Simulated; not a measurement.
# Cu2Ni2S4, revPBE: a self-consistent calculation at fixed positions

Program: an electronic-structure code (development build), plane waves with its own PAW datasets. The cell is a known structure type with other elements put in, at an estimated volume. It was generated, and needn't be a real material.

## Input

Lengths are in Å, energies in eV and positions fractional. Keys for the starting density, mixing and convergence are left out.

```yaml
crystal:
  lattice:
    - [0.0, 5.31587758, 0.0]
    - [5.31587758, 0.0, 0.0]
    - [2.65793879, 2.65793879, -5.30302113]
  atoms:
    - { symbol: Cu, position: [0.0, 0.0, 0.0] }
    - { symbol: Cu, position: [0.75, 0.25, 0.5] }
    - { symbol: Ni, position: [0.5, 0.5, 0.0] }
    - { symbol: Ni, position: [0.25, 0.75, 0.5] }
    - { symbol: S, position: [0.375, 0.4107, 0.75] }
    - { symbol: S, position: [0.5893, 0.125, 0.25] }
    - { symbol: S, position: [0.875, 0.8393, 0.75] }
    - { symbol: S, position: [0.1607, 0.625, 0.25] }
kpoints:
  mp_grid: { grid: [4, 4, 4], shift: [0.0, 0.0, 0.5] }
magnetization:
  spin_polarized: false
scf:
  occupations: { method: cold, width: 0.0164 }
  lower_state_search: "off"
hamiltonian:
  pseudopotentials: { kind: paw }
  xc: revpbe
basis:
  ecutwfc: 420
```

## Result

- Free energy: -28564.3194 eV per cell, -3570.5399 eV per atom (its zero depends on the PAW datasets)
- Energy extrapolated to zero smearing: -28564.3189 eV per cell
- Valence electrons: 98
- k-points at the start of the run: 11
- Spin: not polarised

Electrons near each atom are the smooth valence density's integral over a sphere (radii in Å: Cu 1.40, Ni 1.38, S 1.32). The spheres may overlap, only waves up to 11 Å⁻¹ are summed, and the values aren't ionic charges.

| Atom | Electrons |
|---|---|
| Cu 1 | 18.43 |
| Cu 2 | 18.43 |
| Ni 3 | 18.01 |
| Ni 4 | 18.01 |
| S 5 | 5.41 |
| S 6 | 5.41 |
| S 7 | 5.41 |
| S 8 | 5.41 |

Long-wave Fourier components of the smooth valence density, as its integral over the cell times exp(-iG·r), in electrons:

| h k l | d, Å | Re | Im |
|---|---|---|---|
| 0 1 0 | 4.752 | -0.37 | 0.37 |
| 0 1 1 | 4.752 | -0.37 | -0.37 |
| 1 0 0 | 4.752 | -0.37 | -0.37 |
| 1 0 1 | 4.752 | -0.37 | 0.37 |
| 1 1 0 | 3.067 | 56.6 | 10.5 |
| 1 1 2 | 3.067 | 56.6 | -10.5 |
| 1 -1 1 | 3.067 | 56.6 | 10.5 |
| 1 -1 -1 | 3.067 | 56.6 | -10.5 |
| 0 1 2 | 2.944 | 1.79 | -1.79 |
| 0 1 -1 | 2.944 | 1.79 | 1.79 |
| 1 0 2 | 2.944 | 1.79 | 1.79 |
| 1 0 -1 | 2.944 | 1.79 | -1.79 |
| 0 2 1 | 2.658 | 45.1 | 0.00 |
| 2 0 1 | 2.658 | 45.1 | 0.00 |

This state isn't known to be the ground state.
